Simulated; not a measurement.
# Os4As8Ni4, r2SCAN: a self-consistent calculation at fixed positions

Program: an electronic-structure code (development build), plane waves with its own PAW datasets. The cell is a known structure type with other elements put in, at an estimated volume. It was generated, and needn't be a real material.

## Input

Lengths are in Å, energies in eV and positions fractional. Keys for the starting density, mixing and convergence are left out.

```yaml
crystal:
  lattice:
    - [5.573592, 0.0, 0.0]
    - [0.0, 3.47854, 0.0]
    - [0.0, 0.0, 12.383999]
  atoms:
    - { symbol: Os, position: [0.009, 0.25, 0.1711] }
    - { symbol: Os, position: [0.491, 0.75, 0.6711] }
    - { symbol: Os, position: [0.509, 0.25, 0.3289] }
    - { symbol: Os, position: [0.991, 0.75, 0.8289] }
    - { symbol: As, position: [0.1472, 0.25, 0.6907] }
    - { symbol: As, position: [0.3528, 0.75, 0.1907] }
    - { symbol: As, position: [0.6472, 0.25, 0.8093] }
    - { symbol: As, position: [0.8528, 0.75, 0.3093] }
    - { symbol: Ni, position: [0.0213, 0.25, 0.4128] }
    - { symbol: Ni, position: [0.4787, 0.75, 0.9128] }
    - { symbol: Ni, position: [0.5213, 0.25, 0.0872] }
    - { symbol: Ni, position: [0.9787, 0.75, 0.5872] }
    - { symbol: As, position: [0.195, 0.25, 0.9632] }
    - { symbol: As, position: [0.305, 0.75, 0.4632] }
    - { symbol: As, position: [0.695, 0.25, 0.5368] }
    - { symbol: As, position: [0.805, 0.75, 0.0368] }
kpoints:
  mp_grid: { grid: [3, 5, 2], shift: [0.5, 0.0, 0.0] }
magnetization:
  spin_polarized: false
scf:
  occupations: { method: fermi_dirac }
  lower_state_search: "off"
hamiltonian:
  pseudopotentials: { kind: paw }
  xc: r2scan
basis:
  ecutwfc: 500
```

## Result

- Free energy: -107885.0383 eV per cell, -6742.8149 eV per atom (its zero depends on the PAW datasets)
- Energy extrapolated to zero smearing: -107884.8839 eV per cell
- Valence electrons: 256
- k-points at the start of the run: 12
- Spin: not polarised

Electrons near each atom are the smooth valence density's integral over a sphere (radii in Å: Os 1.40, As 1.40, Ni 1.38). The spheres may overlap, only waves up to 11 Å⁻¹ are summed, and the values aren't ionic charges.

| Atom | Electrons |
|---|---|
| Os 1 | 14.85 |
| Os 2 | 14.85 |
| Os 3 | 14.85 |
| Os 4 | 14.85 |
| As 5 | 14.42 |
| As 6 | 14.42 |
| As 7 | 14.42 |
| As 8 | 14.42 |
| Ni 9 | 17.98 |
| Ni 10 | 17.98 |
| Ni 11 | 17.98 |
| Ni 12 | 17.98 |
| As 13 | 14.27 |
| As 14 | 14.27 |
| As 15 | 14.27 |
| As 16 | 14.27 |

Long-wave Fourier components of the smooth valence density, as its integral over the cell times exp(-iG·r), in electrons:

| h k l | d, Å | Re | Im |
|---|---|---|---|
| 0 0 2 | 6.192 | 8.80 | 0.00 |
| 1 0 1 | 5.083 | -24.5 | 0.00 |
| 1 0 -1 | 5.083 | -24.5 | 0.00 |
| 1 0 2 | 4.143 | -0.67 | 0.00 |
| 1 0 -2 | 4.143 | 0.67 | 0.00 |
| 0 1 1 | 3.349 | -15.6 | 0.00 |
| 0 1 -1 | 3.349 | 15.6 | 0.00 |
| 1 0 3 | 3.317 | -1.63 | 0.00 |
| 1 0 -3 | 3.317 | -1.63 | 0.00 |
| 0 0 4 | 3.096 | -19.5 | 0.00 |
| 1 1 1 | 2.871 | -19.2 | 0.00 |
| 1 1 -1 | 2.871 | -19.2 | 0.00 |
| 1 -1 1 | 2.871 | 19.2 | 0.00 |
| 1 -1 -1 | 2.871 | 19.2 | 0.00 |

This state isn't known to be the ground state.
